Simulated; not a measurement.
# Ag6K2Te4, PBE: a self-consistent calculation at fixed positions

Program: an electronic-structure code (development build), plane waves with its own PAW datasets. The cell is disordered. It was generated, and needn't be a real material.

## Input

Lengths are in Å, energies in eV and positions fractional. Keys for the starting density, mixing and convergence are left out.

```yaml
crystal:
  lattice:
    - [7.302744, -1.972423, 0.185929]
    - [0.516761, 6.204954, 0.367613]
    - [0.118917, -0.95864, 7.16264]
  atoms:
    - { symbol: Ag, position: [0.36958, 0.081384, 0.763046] }
    - { symbol: Ag, position: [0.697939, 0.412095, 0.791532] }
    - { symbol: Ag, position: [0.137274, 0.944418, 0.200189] }
    - { symbol: Ag, position: [0.376917, 0.350702, 0.448541] }
    - { symbol: K, position: [0.684199, 0.708557, 0.188121] }
    - { symbol: K, position: [0.858884, 0.264863, 0.375003] }
    - { symbol: Te, position: [0.215239, 0.730512, 0.513983] }
    - { symbol: Te, position: [0.690424, 0.880512, 0.727792] }
    - { symbol: Ag, position: [0.022184, 0.228811, 0.852121] }
    - { symbol: Ag, position: [0.254013, 0.517806, 0.113483] }
    - { symbol: Te, position: [0.004274, 0.75425, 0.853348] }
    - { symbol: Te, position: [0.512444, 0.133972, 0.120721] }
kpoints:
  mp_grid: { grid: [3, 3, 3], shift: [0.5, 0.0, 0.5] }
magnetization:
  spin_polarized: false
scf:
  occupations: { method: fermi_dirac }
  lower_state_search: "off"
hamiltonian:
  pseudopotentials: { kind: paw }
  xc: pbe
basis:
  ecutwfc: 420
```

## Result

- Free energy: -76538.1444 eV per cell, -6378.1787 eV per atom (its zero depends on the PAW datasets)
- Energy extrapolated to zero smearing: -76538.0596 eV per cell
- Valence electrons: 196
- k-points at the start of the run: 14
- Spin: not polarised

Electrons near each atom are the smooth valence density's integral over a sphere (radii in Å: Ag 1.40, K 1.40, Te 1.40). The spheres may overlap, only waves up to 11 Å⁻¹ are summed, and the values aren't ionic charges.

| Atom | Electrons |
|---|---|
| Ag 1 | 18.00 |
| Ag 2 | 17.95 |
| Ag 3 | 17.98 |
| Ag 4 | 17.95 |
| K 5 | 7.88 |
| K 6 | 7.85 |
| Te 7 | 14.08 |
| Te 8 | 14.07 |
| Ag 9 | 17.93 |
| Ag 10 | 17.90 |
| Te 11 | 14.09 |
| Te 12 | 14.11 |

Long-wave Fourier components of the smooth valence density, as its integral over the cell times exp(-iG·r), in electrons:

| h k l | d, Å | Re | Im |
|---|---|---|---|
| 1 0 0 | 7.431 | -2.25 | -28.6 |
| 0 0 1 | 7.194 | 18.8 | 19.0 |
| 0 1 0 | 6.127 | 6.96 | -13.9 |
| 1 0 1 | 5.340 | -14.1 | 11.6 |
| 1 -1 0 | 5.190 | 0.82 | -23.9 |
| 1 0 -1 | 5.013 | 40.8 | 1.46 |
| 0 1 -1 | 4.809 | 0.83 | -9.80 |
| 0 1 1 | 4.532 | 12.7 | 4.21 |
| 1 -1 1 | 4.412 | 8.10 | -8.07 |
| 1 1 0 | 4.370 | 3.76 | 15.5 |
| 1 -1 -1 | 4.031 | -10.3 | 3.05 |
| 1 1 -1 | 3.744 | -27.3 | 12.2 |
| 1 1 1 | 3.725 | 8.61 | -24.3 |
| 2 0 0 | 3.716 | -16.1 | -10.6 |

This state isn't known to be the ground state.
